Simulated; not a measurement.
# Cs2Zr2Mn2Se6Na, r2SCAN: a self-consistent calculation at fixed positions

Program: an electronic-structure code (development build), plane waves with its own PAW datasets. The cell is a crystal's, with a point defect. It was generated, and needn't be a real material.

## Input

Lengths are in Å, energies in eV and positions fractional. Keys for the starting density, mixing and convergence are left out.

```yaml
crystal:
  lattice:
    - [4.312015, -0.008579, 0.024075]
    - [2.17197, -7.596262, 0.026028]
    - [-0.06331, 0.019773, -11.430054]
  atoms:
    - { symbol: Cs, position: [0.717659, 0.522556, 0.749666] }
    - { symbol: Cs, position: [0.256229, 0.488404, 0.248013] }
    - { symbol: Zr, position: [0.995059, 0.998637, 0.998167] }
    - { symbol: Zr, position: [0.006258, 0.005009, 0.496174] }
    - { symbol: Mn, position: [0.461885, 0.080964, 0.750683] }
    - { symbol: Mn, position: [0.544138, 0.917216, 0.247421] }
    - { symbol: Se, position: [0.388162, 0.232516, 0.942771] }
    - { symbol: Se, position: [0.62082, 0.765969, 0.438696] }
    - { symbol: Se, position: [0.620852, 0.753831, 0.058151] }
    - { symbol: Se, position: [0.377798, 0.246373, 0.554914] }
    - { symbol: Se, position: [0.063372, 0.892973, 0.751033] }
    - { symbol: Se, position: [0.949774, 0.106511, 0.252119] }
    - { symbol: Na, position: [0.727069, 0.375709, 0.478718] }
kpoints:
  mp_grid: { grid: [4, 3, 2], shift: [0.5, 0.0, 0.5] }
magnetization:
  spin_polarized: false
scf:
  occupations: { method: fermi_dirac }
  lower_state_search: "off"
hamiltonian:
  pseudopotentials: { kind: paw }
  xc: r2scan
basis:
  ecutwfc: 500
```

## Result

- Free energy: -61935.6393 eV per cell, -4764.2799 eV per atom (its zero depends on the PAW datasets)
- Energy extrapolated to zero smearing: -61935.4117 eV per cell
- Valence electrons: 177
- k-points at the start of the run: 12
- Spin: not polarised

Electrons near each atom are the smooth valence density's integral over a sphere (radii in Å: Cs 1.40, Zr 1.40, Mn 1.40, Se 1.40, Na 1.40). The spheres may overlap, only waves up to 11 Å⁻¹ are summed, and the values aren't ionic charges.

| Atom | Electrons |
|---|---|
| Cs 1 | 6.70 |
| Cs 2 | 6.71 |
| Zr 3 | 9.64 |
| Zr 4 | 9.73 |
| Mn 5 | 14.24 |
| Mn 6 | 14.28 |
| Se 7 | 15.07 |
| Se 8 | 15.10 |
| Se 9 | 15.06 |
| Se 10 | 15.23 |
| Se 11 | 15.05 |
| Se 12 | 15.06 |
| Na 13 | 8.64 |

Long-wave Fourier components of the smooth valence density, as its integral over the cell times exp(-iG·r), in electrons:

| h k l | d, Å | Re | Im |
|---|---|---|---|
| 0 0 1 | 11.430 | -8.27 | -1.96 |
| 0 1 0 | 7.592 | 52.1 | -5.40 |
| 0 1 -1 | 6.334 | -7.86 | 5.90 |
| 0 1 1 | 6.314 | 19.7 | 7.37 |
| 0 0 2 | 5.715 | 1.33 | 3.58 |
| 0 1 -2 | 4.574 | -20.0 | -7.72 |
| 0 1 2 | 4.558 | -16.6 | -5.66 |
| 1 1 0 | 4.152 | -14.9 | -4.93 |
| 1 0 0 | 4.143 | -24.0 | 7.05 |
| 1 1 -1 | 3.917 | 12.0 | 3.82 |
| 1 0 -1 | 3.908 | -19.0 | -5.09 |
| 1 1 1 | 3.888 | -23.5 | 4.77 |
| 1 0 1 | 3.883 | 19.2 | -6.90 |
| 0 0 3 | 3.810 | -7.09 | -3.92 |

This state isn't known to be the ground state.
